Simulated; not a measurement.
# Bi4Pt2F8, a composed functional: a self-consistent calculation at fixed positions

Program: an electronic-structure code (development build), plane waves with its own PAW datasets. The cell is a known structure type with other elements put in, at an estimated volume, with no exact symmetry. It was generated, and needn't be a real material.

## Input

Lengths are in Å, energies in eV and positions fractional. Keys for the starting density, mixing and convergence are left out.

```yaml
crystal:
  lattice:
    - [-0.00186079, 0.01447421, 6.2358972]
    - [4.45016645, -4.26883913, 3.10602974]
    - [4.45919732, 4.27600921, -3.10874447]
  atoms:
    - { symbol: Bi, position: [0.310894, 0.858706, 0.476365] }
    - { symbol: Bi, position: [0.154029, 0.521394, 0.838338] }
    - { symbol: Bi, position: [0.683532, 0.107562, 0.519493] }
    - { symbol: Bi, position: [0.812079, 0.522891, 0.163911] }
    - { symbol: Pt, position: [0.134975, 0.9944, 0.964903] }
    - { symbol: Pt, position: [0.681461, 0.032362, 0.031141] }
    - { symbol: F, position: [0.271879, 0.065785, 0.330867] }
    - { symbol: F, position: [0.378333, 0.685979, 0.148844] }
    - { symbol: F, position: [0.043195, 0.896937, 0.718284] }
    - { symbol: F, position: [0.940157, 0.314039, 0.900415] }
    - { symbol: F, position: [0.754371, 0.682066, 0.893563] }
    - { symbol: F, position: [0.827755, 0.88904, 0.32025] }
    - { symbol: F, position: [0.571284, 0.322616, 0.123841] }
    - { symbol: F, position: [0.437233, 0.12088, 0.680455] }
kpoints:
  mp_grid: { grid: [4, 3, 3], shift: [0.5, 0.5, 0.0] }
magnetization:
  spin_polarized: false
scf:
  occupations: { method: fermi_dirac }
  lower_state_search: "off"
hamiltonian:
  pseudopotentials: { kind: paw }
  xc:
    exchange: { pbe: { weight: 1.0, kappa: 1.169, mu: 0.2523 } }
    correlation: { pbe: { weight: 1.0, beta: 0.0585 } }
basis:
  ecutwfc: 420
```

## Result

- Free energy: -81552.2234 eV per cell, -5825.1588 eV per atom (its zero depends on the PAW datasets)
- Energy extrapolated to zero smearing: -81552.0867 eV per cell
- Valence electrons: 152
- k-points at the start of the run: 18
- Spin: not polarised

Electrons near each atom are the smooth valence density's integral over a sphere (radii in Å: Bi 1.40, Pt 1.40, F 0.96). The spheres may overlap, only waves up to 11 Å⁻¹ are summed, and the values aren't ionic charges.

| Atom | Electrons |
|---|---|
| Bi 1 | 13.31 |
| Bi 2 | 12.64 |
| Bi 3 | 12.97 |
| Bi 4 | 12.68 |
| Pt 5 | 17.87 |
| Pt 6 | 17.15 |
| F 7 | 6.96 |
| F 8 | 6.73 |
| F 9 | 7.11 |
| F 10 | 6.75 |
| F 11 | 6.72 |
| F 12 | 6.82 |
| F 13 | 6.80 |
| F 14 | 6.75 |

Long-wave Fourier components of the smooth valence density, as its integral over the cell times exp(-iG·r), in electrons:

| h k l | d, Å | Re | Im |
|---|---|---|---|
| 0 0 1 | 6.177 | 28.2 | -1.21 |
| 0 1 0 | 6.167 | 34.3 | 3.83 |
| 1 0 -1 | 5.110 | 0.73 | -3.99 |
| 1 1 0 | 5.107 | 4.39 | 3.10 |
| 1 0 0 | 5.052 | 3.60 | 5.64 |
| 1 1 -1 | 5.029 | 10.6 | 0.30 |
| 0 1 1 | 4.455 | -10.0 | -1.56 |
| 0 1 -1 | 4.280 | -17.1 | -3.49 |
| 1 1 1 | 3.342 | -8.67 | -8.47 |
| 1 -1 -1 | 3.340 | 13.0 | 5.62 |
| 1 0 -2 | 3.337 | -23.3 | -17.2 |
| 1 2 0 | 3.332 | 23.6 | 14.6 |
| 1 0 1 | 3.288 | 23.9 | 22.5 |
| 1 -1 0 | 3.286 | -16.1 | -11.7 |

This state isn't known to be the ground state.
